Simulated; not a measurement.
# Au4Sb4S4, r2SCAN: a self-consistent calculation at fixed positions

Program: an electronic-structure code (development build), plane waves with its own PAW datasets. The cell is a known structure type with other elements put in, then strained and with its atoms displaced. It was generated, and needn't be a real material.

## Input

Lengths are in Å, energies in eV and positions fractional. Keys for the starting density, mixing and convergence are left out.

```yaml
crystal:
  lattice:
    - [12.124214, 0.114142, 0.073634]
    - [0.037755, 4.03347, 0.00526]
    - [0.035386, 0.007642, 5.853141]
  atoms:
    - { symbol: Au, position: [0.177407, 0.300068, 0.028037] }
    - { symbol: Au, position: [0.320484, 0.746765, 0.549581] }
    - { symbol: Au, position: [0.662466, 0.259736, 0.445884] }
    - { symbol: Au, position: [0.830778, 0.777346, 0.936509] }
    - { symbol: Sb, position: [0.017226, 0.240032, 0.360913] }
    - { symbol: Sb, position: [0.498816, 0.744293, 0.833353] }
    - { symbol: Sb, position: [0.508321, 0.23807, 0.145595] }
    - { symbol: Sb, position: [0.991915, 0.814801, 0.645309] }
    - { symbol: S, position: [0.159703, 0.758548, 0.838799] }
    - { symbol: S, position: [0.325009, 0.246432, 0.30609] }
    - { symbol: S, position: [0.671265, 0.720216, 0.66946] }
    - { symbol: S, position: [0.837429, 0.252822, 0.1928] }
kpoints:
  mp_grid: { grid: [2, 5, 3], shift: [0.5, 0.5, 0.0] }
magnetization:
  spin_polarized: false
scf:
  occupations: { method: fermi_dirac }
  lower_state_search: "off"
hamiltonian:
  pseudopotentials: { kind: paw }
  xc: r2scan
basis:
  ecutwfc: 500
```

## Result

- Free energy: -82271.2715 eV per cell, -6855.9393 eV per atom (its zero depends on the PAW datasets)
- Energy extrapolated to zero smearing: -82271.2537 eV per cell
- Valence electrons: 160
- k-points at the start of the run: 15
- Spin: not polarised

Electrons near each atom are the smooth valence density's integral over a sphere (radii in Å: Au 1.40, Sb 1.40, S 1.32). The spheres may overlap, only waves up to 11 Å⁻¹ are summed, and the values aren't ionic charges.

| Atom | Electrons |
|---|---|
| Au 1 | 18.15 |
| Au 2 | 17.90 |
| Au 3 | 18.03 |
| Au 4 | 17.93 |
| Sb 5 | 13.36 |
| Sb 6 | 13.30 |
| Sb 7 | 13.27 |
| Sb 8 | 13.44 |
| S 9 | 5.72 |
| S 10 | 5.48 |
| S 11 | 5.62 |
| S 12 | 5.41 |

Long-wave Fourier components of the smooth valence density, as its integral over the cell times exp(-iG·r), in electrons:

| h k l | d, Å | Re | Im |
|---|---|---|---|
| 1 0 0 | 12.122 | 0.22 | -1.55 |
| 2 0 0 | 6.061 | 3.64 | -3.69 |
| 0 0 1 | 5.853 | -1.39 | 3.60 |
| 1 0 1 | 5.296 | 3.57 | 1.10 |
| 1 0 -1 | 5.246 | 4.13 | -2.54 |
| 2 0 1 | 4.236 | -8.54 | 1.40 |
| 2 0 -1 | 4.185 | 4.65 | 1.88 |
| 3 0 0 | 4.041 | -0.72 | 6.52 |
| 0 1 0 | 4.033 | 1.70 | -0.35 |
| 1 1 0 | 3.848 | 3.93 | 6.15 |
| 1 -1 0 | 3.805 | 5.17 | 3.50 |
| 2 1 0 | 3.387 | -28.8 | 4.28 |
| 3 0 1 | 3.344 | -76.3 | -3.56 |
| 2 -1 0 | 3.329 | 41.9 | 7.81 |

This state isn't known to be the ground state.
